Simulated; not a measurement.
# Si3N6EuSr4, r2SCAN: a self-consistent calculation at fixed positions

Program: an electronic-structure code (development build), plane waves with its own PAW datasets. The cell is a known structure type with other elements put in, at an estimated volume. It was generated, and needn't be a real material.

## Input

Lengths are in Å, energies in eV and positions fractional. Keys for the starting density, mixing and convergence are left out.

```yaml
crystal:
  lattice:
    - [-4.056416, 4.056416, 4.056416]
    - [4.056416, -4.056416, 4.056416]
    - [4.056416, 4.056416, -4.056416]
  atoms:
    - { symbol: Si, position: [0.0, 0.5, 0.5] }
    - { symbol: Si, position: [0.5, 0.0, 0.5] }
    - { symbol: Si, position: [0.5, 0.5, 0.0] }
    - { symbol: "N", position: [0.0, 0.3179, 0.3179] }
    - { symbol: "N", position: [0.3179, 0.0, 0.3179] }
    - { symbol: "N", position: [0.0, 0.6821, 0.6821] }
    - { symbol: "N", position: [0.6821, 0.0, 0.6821] }
    - { symbol: "N", position: [0.3179, 0.3179, 0.0] }
    - { symbol: "N", position: [0.6821, 0.6821, 0.0] }
    - { symbol: Eu, position: [0.0, 0.0, 0.0] }
    - { symbol: Sr, position: [0.5, 0.5, 0.5] }
    - { symbol: Sr, position: [0.5, 0.0, 0.0] }
    - { symbol: Sr, position: [0.0, 0.0, 0.5] }
    - { symbol: Sr, position: [0.0, 0.5, 0.0] }
kpoints:
  mp_grid: { grid: [3, 3, 3], shift: [0.0, 0.0, 0.0] }
magnetization:
  spin_polarized: false
scf:
  occupations: { method: gaussian, width: 0.0242 }
hamiltonian:
  pseudopotentials: { kind: paw }
  xc: r2scan
basis:
  ecutwfc: 500
```

## Result

- Free energy: -27226.0539 eV per cell, -1944.7181 eV per atom (its zero depends on the PAW datasets)
- Energy extrapolated to zero smearing: -27226.0522 eV per cell
- Valence electrons: 99
- k-points at the start of the run: 14 (the crystal's symmetry wasn't imposed)
- Spin: not polarised

Electrons near each atom are the smooth valence density's integral over a sphere (radii in Å: Si 1.40, N 1.02, Eu 1.40, Sr 1.40). The spheres may overlap, only waves up to 11 Å⁻¹ are summed, and the values aren't ionic charges.

| Atom | Electrons |
|---|---|
| Si 1 | 6.10 |
| Si 2 | 6.10 |
| Si 3 | 6.10 |
| N 4 | 5.12 |
| N 5 | 5.12 |
| N 6 | 5.12 |
| N 7 | 5.12 |
| N 8 | 5.12 |
| N 9 | 5.12 |
| Eu 10 | 14.78 |
| Sr 11 | 8.00 |
| Sr 12 | 7.99 |
| Sr 13 | 7.99 |
| Sr 14 | 7.99 |

Long-wave Fourier components of the smooth valence density, as its integral over the cell times exp(-iG·r), in electrons:

| h k l | d, Å | Re | Im |
|---|---|---|---|
| 0 0 1 | 5.737 | 12.8 | 0.00 |
| 0 1 0 | 5.737 | 12.8 | 0.00 |
| 0 1 -1 | 5.737 | 12.8 | 0.00 |
| 1 0 0 | 5.737 | 12.8 | 0.00 |
| 1 0 -1 | 5.737 | 12.8 | 0.00 |
| 1 -1 0 | 5.737 | 12.8 | 0.00 |
| 1 1 -1 | 4.056 | 4.50 | 0.00 |
| 1 -1 1 | 4.056 | 4.50 | 0.00 |
| 1 -1 -1 | 4.056 | 4.50 | 0.00 |
| 0 1 1 | 3.312 | -2.15 | 0.00 |
| 0 1 -2 | 3.312 | -2.14 | 0.00 |
| 0 2 -1 | 3.312 | -2.15 | 0.00 |
| 1 0 1 | 3.312 | -2.15 | 0.00 |
| 1 0 -2 | 3.312 | -2.15 | 0.00 |

This state isn't known to be the ground state.
